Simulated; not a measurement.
# TbHg, a composed functional: a self-consistent calculation at fixed positions

Program: an electronic-structure code (development build), plane waves with its own PAW datasets. The cell matches entry 1523866 of the Crystallography Open Database, at 0.969 times its volume per atom.

## Input

Lengths are in Å, energies in eV and positions fractional. Keys for the starting density, mixing and convergence are left out.

```yaml
crystal:
  lattice:
    - [3.65199723, 0.0, 0.0]
    - [0.0, 3.65199723, 0.0]
    - [0.0, 0.0, 3.65199723]
  atoms:
    - { symbol: Tb, position: [0.5, 0.5, 0.5] }
    - { symbol: Hg, position: [0.0, 0.0, 0.0] }
kpoints:
  mp_grid: { grid: [5, 5, 5], shift: [0.0, 0.0, 0.0] }
magnetization:
  spin_polarized: false
scf:
  occupations: { method: gaussian, width: 0.0593 }
  lower_state_search: "off"
hamiltonian:
  pseudopotentials: { kind: paw }
  xc:
    exchange: { pbe: { weight: 1.0, kappa: 1.206, mu: 0.1153 } }
    correlation: lda
basis:
  ecutwfc: 420
```

## Result

- Free energy: -23622.2799 eV per cell, -11811.1399 eV per atom (its zero depends on the PAW datasets)
- Energy extrapolated to zero smearing: -23622.2466 eV per cell
- Valence electrons: 39
- k-points at the start of the run: 10
- Spin: not polarised

Electrons near each atom are the smooth valence density's integral over a sphere (radii in Å: Tb 1.40, Hg 1.40). The spheres may overlap, only waves up to 11 Å⁻¹ are summed, and the values aren't ionic charges.

| Atom | Electrons |
|---|---|
| Tb 1 | 16.92 |
| Hg 2 | 18.77 |

Long-wave Fourier components of the smooth valence density, as its integral over the cell times exp(-iG·r), in electrons:

| h k l | d, Å | Re | Im |
|---|---|---|---|
| 0 0 1 | 3.652 | 1.13 | 0.00 |
| 0 1 0 | 3.652 | 1.13 | 0.00 |
| 1 0 0 | 3.652 | 1.13 | 0.00 |
| 0 1 1 | 2.582 | 21.1 | 0.00 |
| 0 1 -1 | 2.582 | 21.1 | 0.00 |
| 1 0 1 | 2.582 | 21.1 | 0.00 |
| 1 0 -1 | 2.582 | 21.1 | 0.00 |
| 1 1 0 | 2.582 | 21.1 | 0.00 |
| 1 -1 0 | 2.582 | 21.1 | 0.00 |
| 1 1 1 | 2.108 | -0.08 | 0.00 |
| 1 1 -1 | 2.108 | -0.08 | 0.00 |
| 1 -1 1 | 2.108 | -0.08 | 0.00 |
| 1 -1 -1 | 2.108 | -0.08 | 0.00 |
| 0 0 2 | 1.826 | 13.4 | 0.00 |

A later search on this cell and these settings reached a state 13 meV per atom lower, so the state above isn't the ground state.
